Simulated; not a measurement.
# Zn13Co, a composed functional: a self-consistent calculation at fixed positions

Program: an electronic-structure code (development build), plane waves with its own PAW datasets. The cell is strained, with displaced atoms. It was generated, and needn't be a real material.

## Input

Lengths are in Å, energies in eV and positions fractional. Keys for the starting density, mixing and convergence are left out.

```yaml
crystal:
  lattice:
    - [3.668038, 4.060218, 4.157809]
    - [3.597744, -3.937065, 4.106183]
    - [2.918562, 0.00049, -4.090818]
  atoms:
    - { symbol: Zn, position: [0.395629, 0.790552, 0.358599] }
    - { symbol: Zn, position: [0.20611, 0.640749, 0.693864] }
    - { symbol: Zn, position: [0.626646, 0.246502, 0.687423] }
    - { symbol: Zn, position: [0.80507, 0.359055, 0.325541] }
    - { symbol: Co, position: [0.991735, 0.036164, 0.536257] }
    - { symbol: Zn, position: [0.348648, 0.994449, 0.76073] }
    - { symbol: Zn, position: [0.986177, 0.636951, 0.186282] }
    - { symbol: Zn, position: [0.635216, 0.037923, 0.208655] }
    - { symbol: Zn, position: [0.014256, 0.374165, 0.788549] }
    - { symbol: Zn, position: [0.195709, 0.235589, 0.370906] }
    - { symbol: Zn, position: [0.750225, 0.775321, 0.677003] }
    - { symbol: Zn, position: [0.585011, 0.624808, 0.896614] }
    - { symbol: Zn, position: [0.390942, 0.394729, 0.099305] }
    - { symbol: Zn, position: [0.000844, 0.018659, 0.000681] }
kpoints:
  mp_grid: { grid: [3, 3, 4], shift: [0.0, 0.0, 0.0] }
magnetization:
  spin_polarized: false
scf:
  occupations: { method: tetrahedron }
  lower_state_search: "off"
hamiltonian:
  pseudopotentials: { kind: paw }
  xc: { exchange: r2scan, correlation: pbesol }
basis:
  ecutwfc: 500
```

## Result

- Free energy: -48431.6764 eV per cell, -3459.4055 eV per atom (its zero depends on the PAW datasets)
- Valence electrons: 173
- k-points at the start of the run: 19
- Spin: not polarised

Electrons near each atom are the smooth valence density's integral over a sphere (radii in Å: Zn 1.40, Co 1.39). The spheres may overlap, only waves up to 11 Å⁻¹ are summed, and the values aren't ionic charges.

| Atom | Electrons |
|---|---|
| Zn 1 | 11.26 |
| Zn 2 | 11.19 |
| Zn 3 | 11.24 |
| Zn 4 | 11.34 |
| Co 5 | 16.77 |
| Zn 6 | 11.45 |
| Zn 7 | 11.18 |
| Zn 8 | 11.25 |
| Zn 9 | 11.47 |
| Zn 10 | 11.40 |
| Zn 11 | 11.26 |
| Zn 12 | 11.42 |
| Zn 13 | 11.25 |
| Zn 14 | 11.38 |

Long-wave Fourier components of the smooth valence density, as its integral over the cell times exp(-iG·r), in electrons:

| h k l | d, Å | Re | Im |
|---|---|---|---|
| 1 0 0 | 6.478 | 11.2 | 0.23 |
| 0 1 0 | 6.340 | 8.54 | -5.97 |
| 1 1 0 | 5.356 | 7.23 | -8.09 |
| 0 0 1 | 4.893 | -8.41 | 8.24 |
| 1 0 -1 | 4.183 | -10.6 | 1.28 |
| 0 1 -1 | 4.163 | -5.70 | 2.43 |
| 1 1 -1 | 4.109 | -13.4 | 6.97 |
| 1 -1 0 | 3.998 | 3.08 | 9.04 |
| 1 0 1 | 3.675 | -9.53 | 2.21 |
| 0 1 1 | 3.637 | -22.9 | 6.05 |
| 2 1 0 | 3.288 | 0.80 | -0.92 |
| 1 1 1 | 3.261 | 2.26 | 12.7 |
| 2 0 0 | 3.239 | 13.5 | -3.10 |
| 1 2 0 | 3.234 | 12.8 | -11.5 |

This state isn't known to be the ground state.
